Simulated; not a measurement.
# Nb2B2O8, PBE: a self-consistent calculation at fixed positions

Program: an electronic-structure code (development build), plane waves with its own PAW datasets. The cell is a slab in vacuum. It was generated, and needn't be a real material.

## Input

Lengths are in Å, energies in eV and positions fractional. Keys for the starting density, mixing and convergence are left out.

```yaml
crystal:
  lattice:
    - [6.271326, 0.0, 0.0]
    - [-0.000334, -5.526991, 0.0]
    - [0.0, 0.0, 20.6753569]
  atoms:
    - { symbol: Nb, position: [0.511778, 0.605292, 0.49416804] }
    - { symbol: Nb, position: [0.007318, 0.87799, 0.5035889] }
    - { symbol: B, position: [0.001893, 0.373521, 0.49753719] }
    - { symbol: B, position: [0.501525, 0.146444, 0.49160638] }
    - { symbol: O, position: [0.012717, 0.204205, 0.43978554] }
    - { symbol: O, position: [0.700016, 0.945938, 0.49997643] }
    - { symbol: O, position: [0.00901, 0.216727, 0.55372327] }
    - { symbol: O, position: [0.33233, 0.948928, 0.49556026] }
    - { symbol: O, position: [0.495246, 0.277568, 0.56021446] }
    - { symbol: O, position: [0.187785, 0.556093, 0.50541757] }
    - { symbol: O, position: [0.505722, 0.313024, 0.4424027] }
    - { symbol: O, position: [0.811107, 0.53284, 0.49504929] }
kpoints:
  mp_grid: { grid: [3, 3, 1], shift: [0.5, 0.5, 0.0] }
magnetization:
  spin_polarized: false
scf:
  occupations: { method: fermi_dirac }
hamiltonian:
  pseudopotentials: { kind: paw }
  xc: pbe
basis:
  ecutwfc: 420
```

## Result

- Free energy: -13958.6126 eV per cell, -1163.2177 eV per atom (its zero depends on the PAW datasets)
- Energy extrapolated to zero smearing: -13958.5993 eV per cell
- Valence electrons: 80
- k-points at the start of the run: 5
- Spin: not polarised

Electrons near each atom are the smooth valence density's integral over a sphere (radii in Å: Nb 1.40, B 1.15, O 0.95). The spheres may overlap, only waves up to 11 Å⁻¹ are summed, and the values aren't ionic charges.

| Atom | Electrons |
|---|---|
| Nb 1 | 11.56 |
| Nb 2 | 11.32 |
| B 3 | 4.72 |
| B 4 | 4.47 |
| O 5 | 5.64 |
| O 6 | 5.75 |
| O 7 | 5.71 |
| O 8 | 5.79 |
| O 9 | 5.55 |
| O 10 | 5.81 |
| O 11 | 5.87 |
| O 12 | 5.87 |

Long-wave Fourier components of the smooth valence density, as the integral over the cell of the density times exp(-iG·r), in electrons:

| h k l | d, Å | Re | Im |
|---|---|---|---|
| 0 0 1 | 20.675 | -77.5 | -0.64 |
| 0 0 2 | 10.338 | 70.3 | 1.18 |
| 0 0 3 | 6.892 | -59.9 | -1.55 |
| 1 0 0 | 6.271 | -0.23 | 0.00 |
| 1 0 1 | 6.001 | 0.50 | 0.35 |
| 1 0 -1 | 6.001 | -0.14 | -0.46 |
| 0 1 0 | 5.527 | -1.37 | -5.57 |
| 1 0 2 | 5.362 | -0.66 | -0.71 |
| 1 0 -2 | 5.362 | 0.57 | 1.10 |
| 0 1 1 | 5.340 | 1.36 | 4.50 |
| 0 1 -1 | 5.340 | 1.28 | 3.67 |
| 0 0 4 | 5.169 | 47.8 | 1.73 |
| 0 1 2 | 4.874 | -1.28 | -0.74 |
| 0 1 -2 | 4.874 | -1.08 | 0.86 |

This state isn't known to be the ground state.
